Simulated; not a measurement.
# VRh2Sn, r2SCAN: a self-consistent calculation at fixed positions

Program: an electronic-structure code (development build), plane waves with its own PAW datasets. The cell matches entry 1522973 of the Crystallography Open Database, at 1.020 times its volume per atom.

## Input

Lengths are in Å, energies in eV and positions fractional. Keys for the starting density, mixing and convergence are left out.

```yaml
crystal:
  lattice:
    - [0.0, 3.116838, 3.116838]
    - [3.116838, 0.0, 3.116838]
    - [3.116838, 3.116838, 0.0]
  atoms:
    - { symbol: V, position: [0.5, 0.5, 0.5] }
    - { symbol: Rh, position: [0.25, 0.25, 0.25] }
    - { symbol: Rh, position: [0.75, 0.75, 0.75] }
    - { symbol: Sn, position: [0.0, 0.0, 0.0] }
kpoints:
  mp_grid: { grid: [5, 5, 5], shift: [0.0, 0.0, 0.0] }
magnetization:
  spin_polarized: false
scf:
  occupations: { method: fermi_dirac }
  lower_state_search: "off"
hamiltonian:
  pseudopotentials: { kind: paw }
  xc: r2scan
basis:
  ecutwfc: 500
```

## Result

- Free energy: -21787.4929 eV per cell, -5446.8732 eV per atom (its zero depends on the PAW datasets)
- Energy extrapolated to zero smearing: -21787.3788 eV per cell
- Valence electrons: 61
- k-points at the start of the run: 10
- Spin: not polarised

Electrons near each atom are the smooth valence density's integral over a sphere (radii in Å: V 1.40, Rh 1.40, Sn 1.40). The spheres may overlap, only waves up to 11 Å⁻¹ are summed, and the values aren't ionic charges.

| Atom | Electrons |
|---|---|
| V 1 | 12.15 |
| Rh 2 | 16.48 |
| Rh 3 | 16.48 |
| Sn 4 | 12.56 |

Long-wave Fourier components of the smooth valence density, as the integral over the cell of the density times exp(-iG·r), in electrons:

| h k l | d, Å | Re | Im |
|---|---|---|---|
| 0 1 0 | 3.599 | 0.03 | 0.00 |
| 1 0 0 | 3.599 | 0.03 | 0.00 |
| 0 0 1 | 3.599 | 0.03 | 0.00 |
| 1 1 1 | 3.599 | 0.03 | 0.00 |
| 0 1 1 | 3.117 | -5.27 | 0.00 |
| 1 0 1 | 3.117 | -5.27 | 0.00 |
| 1 1 0 | 3.117 | -5.27 | 0.00 |
| 1 -1 0 | 2.204 | 27.6 | 0.00 |
| 0 1 -1 | 2.204 | 27.6 | 0.00 |
| 1 0 -1 | 2.204 | 27.6 | 0.00 |
| 1 1 2 | 2.204 | 27.6 | 0.00 |
| 1 2 1 | 2.204 | 27.6 | 0.00 |
| 2 1 1 | 2.204 | 27.6 | 0.00 |
| 1 -1 1 | 1.879 | -0.44 | 0.00 |

This state isn't known to be the ground state.
